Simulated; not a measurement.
# Na6Sn2Zn, r2SCAN: a self-consistent calculation at fixed positions

Program: an electronic-structure code (development build), plane waves with its own PAW datasets. The cell is a crystal's, with a point defect. It was generated, and needn't be a real material.

## Input

Lengths are in Å, energies in eV and positions fractional. Keys for the starting density, mixing and convergence are left out.

```yaml
crystal:
  lattice:
    - [0.000111, 5.485808, 0.028808]
    - [5.044597, -2.742802, -0.010983]
    - [1.303144, -0.048521, -9.330234]
  atoms:
    - { symbol: Na, position: [0.147075, 0.282428, 0.738662] }
    - { symbol: Sn, position: [0.892597, 0.711746, 0.231592] }
    - { symbol: Zn, position: [0.037359, 0.041017, 0.002999] }
    - { symbol: Na, position: [0.462701, 0.957545, 0.712675] }
    - { symbol: Sn, position: [0.547008, 0.057977, 0.266637] }
    - { symbol: Na, position: [0.288372, 0.588426, 0.087108] }
    - { symbol: Na, position: [0.734493, 0.435482, 0.92761] }
    - { symbol: Na, position: [0.187695, 0.331719, 0.419581] }
    - { symbol: Na, position: [0.827931, 0.654779, 0.580204] }
kpoints:
  mp_grid: { grid: [4, 4, 2], shift: [0.5, 0.0, 0.5] }
magnetization:
  spin_polarized: false
scf:
  occupations: { method: fermi_dirac }
  lower_state_search: "off"
hamiltonian:
  pseudopotentials: { kind: paw }
  xc: r2scan
basis:
  ecutwfc: 500
```

## Result

- Free energy: -24333.8865 eV per cell, -2703.7652 eV per atom (its zero depends on the PAW datasets)
- Energy extrapolated to zero smearing: -24333.8202 eV per cell
- Valence electrons: 94
- k-points at the start of the run: 16
- Spin: not polarised

Electrons near each atom are the smooth valence density's integral over a sphere (radii in Å: Na 1.40, Sn 1.40, Zn 1.40). The spheres may overlap, only waves up to 11 Å⁻¹ are summed, and the values aren't ionic charges.

| Atom | Electrons |
|---|---|
| Na 1 | 8.37 |
| Sn 2 | 12.26 |
| Zn 3 | 11.13 |
| Na 4 | 8.24 |
| Sn 5 | 12.10 |
| Na 6 | 8.30 |
| Na 7 | 8.25 |
| Na 8 | 8.21 |
| Na 9 | 8.26 |

Long-wave Fourier components of the smooth valence density, as its integral over the cell times exp(-iG·r), in electrons:

| h k l | d, Å | Re | Im |
|---|---|---|---|
| 0 0 1 | 9.331 | 9.08 | -10.1 |
| 0 1 0 | 4.997 | 1.84 | -0.62 |
| 1 0 0 | 4.812 | 9.20 | -0.28 |
| 1 -1 0 | 4.806 | 4.90 | -5.37 |
| 0 1 1 | 4.681 | 11.4 | -2.05 |
| 0 0 2 | 4.665 | -9.07 | -5.82 |
| 1 -1 -1 | 4.410 | 5.15 | -4.15 |
| 1 0 1 | 4.380 | 9.02 | -0.30 |
| 1 0 -1 | 4.180 | 1.77 | -0.37 |
| 0 1 -1 | 4.172 | -6.97 | 1.82 |
| 1 -1 1 | 4.147 | -1.17 | 2.25 |
| 0 1 2 | 3.671 | 5.50 | -3.26 |
| 1 -1 -2 | 3.481 | 17.3 | 1.46 |
| 1 0 2 | 3.449 | 12.6 | -3.00 |

This state isn't known to be the ground state.
